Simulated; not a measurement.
# TiPbO3, a composed functional: a self-consistent calculation at fixed positions

Program: an electronic-structure code (development build), plane waves with its own PAW datasets. The cell matches entry 1525905 of the Crystallography Open Database, at 0.968 times its volume per atom.

## Input

Lengths are in Å, energies in eV and positions fractional. Keys for the starting density, mixing and convergence are left out.

```yaml
crystal:
  lattice:
    - [3.8587209, 0.0, 0.0]
    - [0.0, 3.8587209, 0.0]
    - [0.0, 0.0, 4.10674931]
  atoms:
    - { symbol: Ti, position: [0.0, 0.0, 0.0337], spin: 1.0 }
    - { symbol: Pb, position: [0.5, 0.5, 0.5] }
    - { symbol: O, position: [0.0, 0.0, 0.6088] }
    - { symbol: O, position: [0.5, 0.0, 0.1123] }
    - { symbol: O, position: [0.0, 0.5, 0.1123] }
kpoints:
  mp_grid: { grid: [3, 3, 3], shift: [0, 0, 0] }
magnetization:
  spin_polarized: true
scf:
  occupations: { method: fermi_dirac }
hamiltonian:
  pseudopotentials: { kind: paw }
  xc: { preset: r2scan0, exx: 0.379 }
basis:
  ecutwfc: 500
```

## Result

The hybrid ran on the mesh above. Its free energy and density were then corrected to a 5×5×5 mesh, by adding the change that an r2SCAN run showed between the two meshes.

- Free energy: -16127.9720 eV per cell, -3225.5944 eV per atom (its zero depends on the PAW datasets)
- Valence electrons: 44
- k-points at the start of the run: 6
- Spin: collinear, with every site's spin moment under 0.01 μB

Electrons near each atom are the smooth valence density's integral over a sphere (radii in Å: Ti 1.40, Pb 1.40, O 0.95). The spheres may overlap, only waves up to 11 Å⁻¹ are summed, and the values aren't ionic charges.

| Atom | Electrons |
|---|---|
| Ti 1 | 12.09 |
| Pb 2 | 11.81 |
| O 3 | 5.80 |
| O 4 | 5.82 |
| O 5 | 5.82 |

Long-wave Fourier components of the smooth valence density, as its integral over the cell times exp(-iG·r), in electrons:

| h k l | d, Å | Re | Im |
|---|---|---|---|
| 0 0 1 | 4.107 | 2.81 | -5.22 |
| 0 1 0 | 3.859 | 4.27 | 0.00 |
| 1 0 0 | 3.859 | 4.27 | 0.00 |
| 0 1 1 | 2.812 | 10.2 | 1.33 |
| 0 1 -1 | 2.812 | 10.2 | -1.33 |
| 1 0 1 | 2.812 | 10.2 | 1.33 |
| 1 0 -1 | 2.812 | 10.2 | -1.33 |
| 1 1 0 | 2.728 | 8.98 | 0.00 |
| 1 -1 0 | 2.728 | 8.98 | 0.00 |
| 1 1 1 | 2.273 | -8.25 | 5.88 |
| 1 1 -1 | 2.273 | -8.25 | -5.88 |
| 1 -1 1 | 2.273 | -8.25 | 5.88 |
| 1 -1 -1 | 2.273 | -8.25 | -5.88 |
| 0 0 2 | 2.053 | 10.6 | -11.5 |

This state isn't known to be the ground state. A hybrid can settle in a wrong state on a partly filled d or f shell, so these values are doubtful.
